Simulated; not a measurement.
# Te4CdAl2, PBE: a self-consistent calculation at fixed positions

Program: an electronic-structure code (development build), plane waves with its own PAW datasets. The cell is strained, with displaced atoms. It was generated, and needn't be a real material.

## Input

Lengths are in Å, energies in eV and positions fractional. Keys for the starting density, mixing and convergence are left out.

```yaml
crystal:
  lattice:
    - [0.1571, 6.336238, -0.052822]
    - [5.685788, 0.1571, 0.085149]
    - [2.834964, 3.300318, -6.096977]
  atoms:
    - { symbol: Te, position: [0.36806, 0.38575, 0.753304] }
    - { symbol: Te, position: [0.627367, 0.118108, 0.26082] }
    - { symbol: Te, position: [0.877837, 0.851818, 0.776095] }
    - { symbol: Te, position: [0.121073, 0.626997, 0.238433] }
    - { symbol: Cd, position: [0.015188, 0.989789, 0.002553] }
    - { symbol: Al, position: [0.717512, 0.260361, 0.497934] }
    - { symbol: Al, position: [0.477325, 0.509614, 0.010582] }
kpoints:
  mp_grid: { grid: [3, 4, 3], shift: [0.0, 0.5, 0.0] }
magnetization:
  spin_polarized: false
scf:
  occupations: { method: fermi_dirac }
  lower_state_search: "off"
hamiltonian:
  pseudopotentials: { kind: paw }
  xc: pbe
basis:
  ecutwfc: 420
```

## Result

- Free energy: -37250.3879 eV per cell, -5321.4840 eV per atom (its zero depends on the PAW datasets)
- Energy extrapolated to zero smearing: -37250.3879 eV per cell
- Valence electrons: 90
- k-points at the start of the run: 18
- Spin: not polarised

Electrons near each atom are the smooth valence density's integral over a sphere (radii in Å: Te 1.40, Cd 1.40, Al 1.40). The spheres may overlap, only waves up to 11 Å⁻¹ are summed, and the values aren't ionic charges.

| Atom | Electrons |
|---|---|
| Te 1 | 14.29 |
| Te 2 | 14.28 |
| Te 3 | 14.19 |
| Te 4 | 14.39 |
| Cd 5 | 19.12 |
| Al 6 | 2.10 |
| Al 7 | 2.17 |

Long-wave Fourier components of the smooth valence density, as the integral over the cell of the density times exp(-iG·r), in electrons:

| h k l | d, Å | Re | Im |
|---|---|---|---|
| 0 0 1 | 6.110 | 20.4 | -0.55 |
| 1 0 1 | 5.662 | 19.8 | -3.68 |
| 1 0 0 | 5.578 | 16.3 | -0.40 |
| 0 1 0 | 5.209 | 13.9 | 2.06 |
| 0 1 1 | 5.092 | 14.1 | 2.74 |
| 1 1 1 | 4.342 | 16.0 | 0.54 |
| 1 -1 0 | 4.120 | 15.3 | -2.95 |
| 1 1 0 | 3.557 | 15.0 | 42.7 |
| 1 1 2 | 3.522 | 14.1 | -43.2 |
| 1 -1 1 | 3.470 | 18.6 | 39.4 |
| 1 0 2 | 3.454 | 9.13 | -0.71 |
| 1 0 -1 | 3.397 | 15.2 | -1.95 |
| 1 -1 -1 | 3.364 | 16.7 | -42.9 |
| 0 1 -1 | 3.358 | 14.5 | 6.08 |

This state isn't known to be the ground state.
